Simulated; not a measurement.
# CdGa2S4, a composed functional: a self-consistent calculation at fixed positions

Program: an electronic-structure code (development build), plane waves with its own PAW datasets. The cell is a known structure type with other elements put in, at an estimated volume. It was generated, and needn't be a real material.

## Input

Lengths are in Å, energies in eV and positions fractional. Keys for the starting density, mixing and convergence are left out.

```yaml
crystal:
  lattice:
    - [0.0, 5.463687, 0.0]
    - [5.463687, 0.0, 0.0]
    - [2.731843, 2.731843, -5.076015]
  atoms:
    - { symbol: Cd, position: [0.0, 0.0, 0.0] }
    - { symbol: Ga, position: [0.5, 0.5, 0.0] }
    - { symbol: Ga, position: [0.75, 0.25, 0.5] }
    - { symbol: S, position: [0.4049, 0.4092, 0.7252] }
    - { symbol: S, position: [0.5908, 0.1301, 0.2748] }
    - { symbol: S, position: [0.8699, 0.8656, 0.7252] }
    - { symbol: S, position: [0.1344, 0.5951, 0.2748] }
kpoints:
  mp_grid: { grid: [4, 4, 4], shift: [0.0, 0.0, 0.5] }
magnetization:
  spin_polarized: false
scf:
  occupations: { method: fermi_dirac }
  lower_state_search: "off"
hamiltonian:
  pseudopotentials: { kind: paw }
  xc:
    exchange: { pbe: { weight: 1.0, kappa: 1.139, mu: 0.2171 } }
    correlation: pbe
basis:
  ecutwfc: 420
```

## Result

- Free energy: -19446.5747 eV per cell, -2778.0821 eV per atom (its zero depends on the PAW datasets)
- Energy extrapolated to zero smearing: -19446.5747 eV per cell
- Valence electrons: 70
- k-points at the start of the run: 12
- Spin: not polarised

Electrons near each atom are the smooth valence density's integral over a sphere (radii in Å: Cd 1.40, Ga 1.40, S 1.32). The spheres may overlap, only waves up to 11 Å⁻¹ are summed, and the values aren't ionic charges.

| Atom | Electrons |
|---|---|
| Cd 1 | 18.82 |
| Ga 2 | 12.44 |
| Ga 3 | 12.44 |
| S 4 | 5.44 |
| S 5 | 5.44 |
| S 6 | 5.44 |
| S 7 | 5.44 |

Long-wave Fourier components of the smooth valence density, as its integral over the cell times exp(-iG·r), in electrons:

| h k l | d, Å | Re | Im |
|---|---|---|---|
| 0 0 1 | 5.076 | 14.2 | 0.00 |
| 0 1 0 | 4.811 | 4.44 | -10.7 |
| 1 0 0 | 4.811 | 4.44 | 10.7 |
| 0 1 1 | 4.811 | 4.44 | 10.7 |
| 1 0 1 | 4.811 | 4.44 | -10.7 |
| 1 1 1 | 3.863 | 15.6 | 0.00 |
| 1 -1 0 | 3.863 | 15.6 | 0.00 |
| 1 1 0 | 3.074 | 31.9 | 10.8 |
| 1 1 2 | 3.074 | 31.9 | -10.8 |
| 1 -1 1 | 3.074 | 31.9 | 10.8 |
| 1 -1 -1 | 3.074 | 31.9 | -10.8 |
| 0 1 2 | 2.877 | 5.32 | -8.74 |
| 0 1 -1 | 2.877 | 5.32 | 8.74 |
| 1 0 2 | 2.877 | 5.32 | 8.74 |

This state isn't known to be the ground state.
